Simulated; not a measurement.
# Zr2Au8Ag4Cs4, r2SCAN: a self-consistent calculation at fixed positions

Program: an electronic-structure code (development build), plane waves with its own PAW datasets. The cell is disordered. It was generated, and needn't be a real material.

## Input

Lengths are in Å, energies in eV and positions fractional. Keys for the starting density, mixing and convergence are left out.

```yaml
crystal:
  lattice:
    - [8.176164, -1.709316, -1.160903]
    - [-1.854747, 7.565945, 0.040364]
    - [0.995876, -0.55029, 9.602316]
  atoms:
    - { symbol: Zr, position: [0.169707, 0.193799, 0.309005] }
    - { symbol: Zr, position: [0.331629, 0.918343, 0.177066] }
    - { symbol: Au, position: [0.675286, 0.411189, 0.681027] }
    - { symbol: Au, position: [0.957793, 0.399178, 0.403034] }
    - { symbol: Au, position: [0.06682, 0.785728, 0.393004] }
    - { symbol: Au, position: [0.377633, 0.568436, 0.201386] }
    - { symbol: Au, position: [0.826253, 0.905583, 0.176069] }
    - { symbol: Au, position: [0.694312, 0.746578, 0.839116] }
    - { symbol: Au, position: [0.048777, 0.843323, 0.829217] }
    - { symbol: Au, position: [0.357564, 0.690422, 0.917947] }
    - { symbol: Ag, position: [0.497852, 0.976739, 0.713788] }
    - { symbol: Ag, position: [0.176216, 0.653989, 0.63423] }
    - { symbol: Ag, position: [0.650648, 0.039008, 0.996266] }
    - { symbol: Ag, position: [0.605059, 0.293195, 0.318515] }
    - { symbol: Cs, position: [0.662629, 0.742576, 0.481895] }
    - { symbol: Cs, position: [0.948566, 0.207081, 0.742461] }
    - { symbol: Cs, position: [0.906494, 0.522971, 0.079725] }
    - { symbol: Cs, position: [0.395374, 0.273993, 0.937712] }
kpoints:
  mp_grid: { grid: [3, 3, 2], shift: [0.0, 0.5, 0.0] }
magnetization:
  spin_polarized: false
scf:
  occupations: { method: fermi_dirac }
  lower_state_search: "off"
hamiltonian:
  pseudopotentials: { kind: paw }
  xc: r2scan
basis:
  ecutwfc: 500
```

## Result

- Free energy: -166852.7554 eV per cell, -9269.5975 eV per atom (its zero depends on the PAW datasets)
- Energy extrapolated to zero smearing: -166852.6037 eV per cell
- Valence electrons: 288
- k-points at the start of the run: 10
- Spin: not polarised

Electrons near each atom are the smooth valence density's integral over a sphere (radii in Å: Zr 1.40, Au 1.40, Ag 1.40, Cs 1.40). The spheres may overlap, only waves up to 11 Å⁻¹ are summed, and the values aren't ionic charges.

| Atom | Electrons |
|---|---|
| Zr 1 | 9.68 |
| Zr 2 | 9.73 |
| Au 3 | 17.74 |
| Au 4 | 17.80 |
| Au 5 | 17.79 |
| Au 6 | 17.79 |
| Au 7 | 17.74 |
| Au 8 | 17.80 |
| Au 9 | 17.76 |
| Au 10 | 17.79 |
| Ag 11 | 17.93 |
| Ag 12 | 17.95 |
| Ag 13 | 18.06 |
| Ag 14 | 17.95 |
| Cs 15 | 6.70 |
| Cs 16 | 6.70 |
| Cs 17 | 6.70 |
| Cs 18 | 6.71 |

Long-wave Fourier components of the smooth valence density, as its integral over the cell times exp(-iG·r), in electrons:

| h k l | d, Å | Re | Im |
|---|---|---|---|
| 0 0 1 | 9.623 | 12.3 | 2.79 |
| 1 0 0 | 7.605 | -10.6 | 13.1 |
| 0 1 0 | 7.007 | 2.31 | 47.8 |
| 1 -1 0 | 6.827 | -34.5 | -2.86 |
| 1 0 -1 | 6.160 | -24.5 | 20.1 |
| 0 1 -1 | 5.938 | 60.3 | 14.4 |
| 1 0 1 | 5.790 | -40.9 | -8.07 |
| 1 -1 1 | 5.663 | 24.6 | 14.4 |
| 1 -1 -1 | 5.478 | 14.9 | 49.4 |
| 0 1 1 | 5.426 | 3.10 | 27.8 |
| 0 0 2 | 4.811 | -46.5 | 26.0 |
| 1 1 0 | 4.309 | 22.4 | 27.8 |
| 1 0 -2 | 4.188 | 10.8 | -18.7 |
| 2 -1 0 | 4.184 | 15.6 | 0.06 |

This state isn't known to be the ground state.
